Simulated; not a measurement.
# NiSe5Ag4Ti2, PBE: a self-consistent calculation at fixed positions

Program: an electronic-structure code (development build), plane waves with its own PAW datasets. The cell is a crystal's, with a point defect. It was generated, and needn't be a real material.

## Input

Lengths are in Å, energies in eV and positions fractional. Keys for the starting density, mixing and convergence are left out.

```yaml
crystal:
  lattice:
    - [-0.038601, 3.809726, -0.026608]
    - [9.471533, -2.000786, 0.112067]
    - [0.626515, 0.040107, -6.657705]
  atoms:
    - { symbol: Ni, position: [0.412326, 0.828921, 0.860482] }
    - { symbol: Se, position: [0.59108, 0.170199, 0.084956] }
    - { symbol: Se, position: [0.046375, 0.151833, 0.659223] }
    - { symbol: Se, position: [0.919686, 0.809226, 0.286768] }
    - { symbol: Ag, position: [0.920457, 0.922473, 0.655704] }
    - { symbol: Ag, position: [0.13239, 0.111511, 0.341474] }
    - { symbol: Ag, position: [0.293061, 0.559438, 0.957615] }
    - { symbol: Ag, position: [0.614559, 0.396844, 0.104144] }
    - { symbol: Ti, position: [0.406235, 0.726779, 0.554027] }
    - { symbol: Ti, position: [0.697629, 0.271846, 0.443079] }
    - { symbol: Se, position: [0.156079, 0.474004, 0.289566] }
    - { symbol: Se, position: [0.806479, 0.511006, 0.720736] }
kpoints:
  mp_grid: { grid: [5, 2, 3], shift: [0.5, 0.5, 0.5] }
magnetization:
  spin_polarized: false
scf:
  occupations: { method: fermi_dirac }
  lower_state_search: "off"
hamiltonian:
  pseudopotentials: { kind: paw }
  xc: pbe
basis:
  ecutwfc: 420
```

## Result

- Free energy: -68543.4709 eV per cell, -5711.9559 eV per atom (its zero depends on the PAW datasets)
- Energy extrapolated to zero smearing: -68543.4198 eV per cell
- Valence electrons: 198
- k-points at the start of the run: 15
- Spin: not polarised

Electrons near each atom are the smooth valence density's integral over a sphere (radii in Å: Ni 1.38, Se 1.40, Ag 1.40, Ti 1.40). The spheres may overlap, only waves up to 11 Å⁻¹ are summed, and the values aren't ionic charges.

| Atom | Electrons |
|---|---|
| Ni 1 | 17.52 |
| Se 2 | 15.39 |
| Se 3 | 15.66 |
| Se 4 | 14.94 |
| Ag 5 | 18.58 |
| Ag 6 | 18.57 |
| Ag 7 | 18.53 |
| Ag 8 | 18.83 |
| Ti 9 | 10.75 |
| Ti 10 | 11.14 |
| Se 11 | 15.44 |
| Se 12 | 15.08 |

Long-wave Fourier components of the smooth valence density, as its integral over the cell times exp(-iG·r), in electrons:

| h k l | d, Å | Re | Im |
|---|---|---|---|
| 0 1 0 | 9.418 | -4.90 | -5.27 |
| 0 0 1 | 6.663 | -2.64 | -2.51 |
| 0 1 1 | 5.667 | -55.1 | 11.1 |
| 0 1 -1 | 5.237 | 1.49 | -7.97 |
| 0 2 0 | 4.709 | 5.02 | 2.65 |
| 0 2 1 | 4.007 | 10.8 | 14.2 |
| 1 -1 0 | 3.749 | 5.89 | 3.06 |
| 1 0 0 | 3.718 | 8.58 | -2.12 |
| 0 2 -1 | 3.703 | 11.6 | -2.96 |
| 0 0 2 | 3.332 | -17.0 | -6.22 |
| 1 0 1 | 3.289 | -44.7 | -6.08 |
| 1 -2 0 | 3.288 | 48.5 | 0.43 |
| 1 -1 -1 | 3.272 | -8.77 | 1.60 |
| 1 -1 1 | 3.263 | -42.8 | -7.44 |

This state isn't known to be the ground state.
